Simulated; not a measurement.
# CrF11Ba2Pt, r2SCAN +U: a self-consistent calculation at fixed positions

Program: an electronic-structure code (development build), plane waves with its own PAW datasets. The cell is a crystal's, with a point defect. It was generated, and needn't be a real material.

## Input

Lengths are in Å, energies in eV and positions fractional. Keys for the starting density, mixing and convergence are left out.

```yaml
crystal:
  lattice:
    - [-0.074514, 5.866422, 0.070418]
    - [5.958359, -0.074514, -0.007146]
    - [2.950832, 2.808164, -7.073661]
  atoms:
    - { symbol: Cr, position: [0.646219, 0.582219, 0.772482], spin: 2.7 }
    - { symbol: F, position: [0.620685, 0.593359, 0.251759] }
    - { symbol: F, position: [0.566525, 0.102936, 0.267768] }
    - { symbol: F, position: [0.184446, 0.156037, 0.241215] }
    - { symbol: F, position: [0.157207, 0.609285, 0.234331] }
    - { symbol: F, position: [0.422097, 0.839036, 0.752891] }
    - { symbol: F, position: [0.401916, 0.401491, 0.751326] }
    - { symbol: F, position: [0.882059, 0.408958, 0.756735] }
    - { symbol: F, position: [0.860618, 0.895695, 0.705802] }
    - { symbol: F, position: [0.285797, 0.255445, 0.485295] }
    - { symbol: F, position: [0.71806, 0.700848, 0.506397] }
    - { symbol: F, position: [0.500829, 0.484885, 0.013518] }
    - { symbol: Ba, position: [0.806529, 0.288892, 0.462272] }
    - { symbol: Ba, position: [0.241001, 0.76508, 0.52367] }
    - { symbol: Pt, position: [0.947944, 0.005883, 0.011529] }
kpoints:
  mp_grid: { grid: [4, 4, 3], shift: [0.0, 0.0, 0.0] }
magnetization:
  spin_polarized: true
scf:
  occupations: { method: fermi_dirac, width: 0.1157 }
  lower_state_search: "off"
hamiltonian:
  pseudopotentials: { kind: paw }
  xc: r2scan
  hubbard:
    projectors: all-electron-ortho-atomic
    sites: [{ species: Cr, l: d, u_eff: 6.28 }]
basis:
  ecutwfc: 500
```

## Result

- Free energy: -36753.6520 eV per cell, -2450.2435 eV per atom (its zero depends on the PAW datasets)
- Valence electrons: 129
- Spin: collinear
- Total spin moment of the cell: about -1.0 μB

Electrons near each atom are the smooth valence density's integral over a sphere (radii in Å: Cr 1.40, F 0.96, Ba 1.40, Pt 1.40). The spheres may overlap, only waves up to 11 Å⁻¹ are summed, and the values aren't ionic charges. The spin moments are the program's own, from other spheres that don't overlap.

| Atom | Electrons | Spin moment, μB |
|---|---|---|
| Cr 1 | 14.89 | 2.13 |
| F 2 | 6.54 | -0.38 |
| F 3 | 6.56 | -0.34 |
| F 4 | 6.50 | -0.50 |
| F 5 | 6.56 | -0.34 |
| F 6 | 6.72 | -0.04 |
| F 7 | 6.76 | -0.02 |
| F 8 | 6.82 | -0.01 |
| F 9 | 6.75 | -0.02 |
| F 10 | 6.53 | -0.44 |
| F 11 | 6.77 | -0.04 |
| F 12 | 6.69 | -0.24 |
| Ba 13 | 7.36 | 0.00 |
| Ba 14 | 7.38 | 0.00 |
| Pt 15 | 16.02 | -1.38 |

Eigenvalues of the Hubbard occupation matrices (spin up; spin down):

- Cr 1 3d: 0.23 0.28 0.86 0.96 0.98; 0.08 0.08 0.09 0.18 0.21

Long-wave Fourier components of the smooth valence density, as its integral over the cell times exp(-iG·r), in electrons:

| h k l | d, Å | Re | Im |
|---|---|---|---|
| 0 0 1 | 7.104 | -5.66 | 9.42 |
| 0 1 1 | 5.497 | -5.32 | -11.9 |
| 0 1 0 | 5.490 | -8.93 | 5.30 |
| 1 0 0 | 5.467 | -6.45 | 12.0 |
| 1 0 1 | 5.374 | -7.21 | -1.79 |
| 1 -1 0 | 4.232 | 31.1 | -0.40 |
| 1 1 1 | 4.127 | 31.9 | 9.85 |
| 1 0 -1 | 3.729 | 18.5 | 7.96 |
| 0 1 2 | 3.711 | 23.1 | -11.0 |
| 0 1 -1 | 3.704 | 16.7 | 8.58 |
| 1 -1 -1 | 3.667 | 15.1 | -3.16 |
| 1 0 2 | 3.641 | 14.0 | -8.00 |
| 1 -1 1 | 3.606 | 13.7 | 13.4 |
| 1 1 0 | 3.593 | 12.6 | -9.85 |

This state isn't known to be the ground state.
